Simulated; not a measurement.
# Li2Mn2O6, r2SCAN: a self-consistent calculation at fixed positions

Program: an electronic-structure code (development build), plane waves with its own PAW datasets. The cell is a known structure type with other elements put in, at an estimated volume. It was generated, and needn't be a real material.

## Input

Lengths are in Å, energies in eV and positions fractional. Keys for the starting density, mixing and convergence are left out.

```yaml
crystal:
  lattice:
    - [5.19197838, 0.0, 0.0]
    - [-2.59598919, 4.49638548, 0.0]
    - [0.0, -2.99758764, 4.54999118]
  atoms:
    - { symbol: Li, position: [0.2762, 0.5524, 0.8286] }
    - { symbol: Li, position: [0.7762, 0.5524, 0.3286] }
    - { symbol: Mn, position: [0.0093, 0.0186, 0.0279] }
    - { symbol: Mn, position: [0.5093, 0.0186, 0.5279] }
    - { symbol: O, position: [0.1402, 0.4963, 0.2499] }
    - { symbol: O, position: [0.7536, 0.8938, 0.2499] }
    - { symbol: O, position: [0.3561, 0.1097, 0.2499] }
    - { symbol: O, position: [0.2536, 0.1097, 0.7499] }
    - { symbol: O, position: [0.8561, 0.4963, 0.7499] }
    - { symbol: O, position: [0.6402, 0.8938, 0.7499] }
kpoints:
  mp_grid: { grid: [4, 5, 4], shift: [0.0, 0.0, 0.5] }
magnetization:
  spin_polarized: false
scf:
  occupations: { method: fermi_dirac, width: 0.0404 }
  lower_state_search: "off"
hamiltonian:
  pseudopotentials: { kind: paw }
  xc: r2scan
basis:
  ecutwfc: 500
```

## Result

- Free energy: -11627.3661 eV per cell, -1162.7366 eV per atom (its zero depends on the PAW datasets)
- Energy extrapolated to zero smearing: -11627.3430 eV per cell
- Valence electrons: 72
- k-points at the start of the run: 40
- Spin: not polarised

Electrons near each atom are the smooth valence density's integral over a sphere (radii in Å: Li 1.40, Mn 1.40, O 0.95). The spheres may overlap, only waves up to 11 Å⁻¹ are summed, and the values aren't ionic charges.

| Atom | Electrons |
|---|---|
| Li 1 | 2.92 |
| Li 2 | 2.92 |
| Mn 3 | 15.25 |
| Mn 4 | 15.25 |
| O 5 | 5.57 |
| O 6 | 5.57 |
| O 7 | 5.57 |
| O 8 | 5.57 |
| O 9 | 5.57 |
| O 10 | 5.57 |

Long-wave Fourier components of the smooth valence density, as its integral over the cell times exp(-iG·r), in electrons:

| h k l | d, Å | Re | Im |
|---|---|---|---|
| 0 1 0 | 3.755 | 24.2 | -1.77 |
| 1 0 -1 | 3.755 | 24.2 | 1.77 |
| 1 -1 1 | 3.755 | 24.2 | -1.77 |
| 0 1 -2 | 2.718 | 16.7 | 6.95 |
| 1 0 1 | 2.718 | 16.7 | -6.95 |
| 1 -1 -1 | 2.718 | 16.7 | 6.95 |
| 1 1 -1 | 2.596 | 11.1 | 0.00 |
| 1 -2 1 | 2.596 | 11.1 | 0.00 |
| 2 -1 0 | 2.596 | 11.1 | 0.00 |
| 0 0 2 | 2.275 | -7.16 | -3.17 |
| 1 1 0 | 2.255 | -15.4 | -0.04 |
| 1 -2 0 | 2.255 | 15.4 | -0.04 |
| 1 1 -2 | 2.255 | 15.4 | -0.04 |
| 1 -2 2 | 2.255 | -15.4 | -0.04 |

This state isn't known to be the ground state.
